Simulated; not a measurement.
# LuH2, PBE: a self-consistent calculation at fixed positions

Program: an electronic-structure code (development build), plane waves with its own PAW datasets. The cell is strained, with displaced atoms. It was generated, and needn't be a real material.

## Input

Lengths are in Å, energies in eV and positions fractional. Keys for the starting density, mixing and convergence are left out.

```yaml
crystal:
  lattice:
    - [-0.072349, 2.523592, 2.243404]
    - [2.328643, -0.040575, 2.211631]
    - [2.428932, 2.592106, -0.140864]
  atoms:
    - { symbol: Lu, position: [0.96501, 0.982894, 0.055533] }
    - { symbol: H, position: [0.220848, 0.279564, 0.281562] }
    - { symbol: H, position: [0.732371, 0.765272, 0.756244] }
kpoints:
  mp_grid: { grid: [6, 6, 6], shift: [0.0, 0.0, 0.0] }
magnetization:
  spin_polarized: false
scf:
  occupations: { method: fermi_dirac }
  lower_state_search: "off"
hamiltonian:
  pseudopotentials: { kind: paw }
  xc: pbe
basis:
  ecutwfc: 420
```

## Result

- Free energy: -14765.8515 eV per cell, -4921.9505 eV per atom (its zero depends on the PAW datasets)
- Energy extrapolated to zero smearing: -14765.8421 eV per cell
- Valence electrons: 27
- k-points at the start of the run: 112
- Spin: not polarised

Electrons near each atom are the smooth valence density's integral over a sphere (radii in Å: Lu 1.40, H 0.66). The spheres may overlap, only waves up to 11 Å⁻¹ are summed, and the values aren't ionic charges.

| Atom | Electrons |
|---|---|
| Lu 1 | 23.12 |
| H 2 | 0.74 |
| H 3 | 0.73 |

Long-wave Fourier components of the smooth valence density, as its integral over the cell times exp(-iG·r), in electrons:

| h k l | d, Å | Re | Im |
|---|---|---|---|
| 0 0 1 | 2.920 | 15.8 | -5.77 |
| 1 0 0 | 2.815 | 16.2 | 3.61 |
| 0 1 0 | 2.754 | 16.1 | 1.75 |
| 1 1 1 | 2.692 | 16.1 | -0.36 |
| 1 0 1 | 2.576 | 14.2 | -2.06 |
| 0 1 1 | 2.410 | 13.2 | -3.24 |
| 1 1 0 | 2.292 | 12.3 | 4.59 |
| 1 1 2 | 1.768 | 11.0 | -4.13 |
| 1 -1 0 | 1.752 | 11.5 | 1.44 |
| 0 1 -1 | 1.751 | 10.5 | 4.73 |
| 1 0 -1 | 1.725 | 9.67 | 5.90 |
| 2 1 1 | 1.676 | 10.7 | 2.03 |
| 1 2 1 | 1.603 | 10.1 | 0.65 |
| 1 0 2 | 1.562 | 8.19 | -4.20 |

This state isn't known to be the ground state.
